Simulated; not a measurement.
# KClO4, PBE: a self-consistent calculation at fixed positions

Program: an electronic-structure code (development build), plane waves with its own PAW datasets. The cell is a known structure type with other elements put in, at an estimated volume. It was generated, and needn't be a real material.

## Input

Lengths are in Å, energies in eV and positions fractional. Keys for the starting density, mixing and convergence are left out.

```yaml
crystal:
  lattice:
    - [0.0, 3.875207, 3.875207]
    - [3.875207, 0.0, 3.875207]
    - [3.875207, 3.875207, 0.0]
  atoms:
    - { symbol: K, position: [0.5, 0.5, 0.5] }
    - { symbol: Cl, position: [0.0, 0.0, 0.0] }
    - { symbol: O, position: [0.127, 0.127, 0.127] }
    - { symbol: O, position: [0.619, 0.127, 0.127] }
    - { symbol: O, position: [0.127, 0.127, 0.619] }
    - { symbol: O, position: [0.127, 0.619, 0.127] }
kpoints:
  mp_grid: { grid: [4, 4, 4], shift: [0.0, 0.0, 0.0] }
magnetization:
  spin_polarized: false
scf:
  occupations: { method: cold, width: 0.0295 }
  lower_state_search: "off"
hamiltonian:
  pseudopotentials: { kind: paw }
  xc: pbe
basis:
  ecutwfc: 420
```

## Result

- Free energy: -4877.6620 eV per cell, -812.9437 eV per atom (its zero depends on the PAW datasets)
- Energy extrapolated to zero smearing: -4877.6620 eV per cell
- Valence electrons: 40
- k-points at the start of the run: 8
- Spin: not polarised

Electrons near each atom are the smooth valence density's integral over a sphere (radii in Å: K 1.40, Cl 1.28, O 0.95). The spheres may overlap, only waves up to 11 Å⁻¹ are summed, and the values aren't ionic charges.

| Atom | Electrons |
|---|---|
| K 1 | 7.77 |
| Cl 2 | 7.33 |
| O 3 | 5.50 |
| O 4 | 5.50 |
| O 5 | 5.50 |
| O 6 | 5.50 |

Long-wave Fourier components of the smooth valence density, as its integral over the cell times exp(-iG·r), in electrons:

| h k l | d, Å | Re | Im |
|---|---|---|---|
| 0 0 1 | 4.475 | 5.20 | -7.70 |
| 0 1 0 | 4.475 | 5.20 | -7.70 |
| 1 0 0 | 4.475 | 5.20 | -7.70 |
| 1 1 1 | 4.475 | 5.20 | 7.70 |
| 0 1 1 | 3.875 | 9.77 | 0.00 |
| 1 0 1 | 3.875 | 9.77 | 0.00 |
| 1 1 0 | 3.875 | 9.77 | 0.00 |
| 0 1 -1 | 2.740 | 7.05 | 0.00 |
| 1 0 -1 | 2.740 | 7.05 | 0.00 |
| 1 1 2 | 2.740 | 7.05 | 0.00 |
| 1 2 1 | 2.740 | 7.05 | 0.00 |
| 1 -1 0 | 2.740 | 7.05 | 0.00 |
| 2 1 1 | 2.740 | 7.05 | 0.00 |
| 0 1 2 | 2.337 | -6.97 | -5.08 |

This state isn't known to be the ground state.
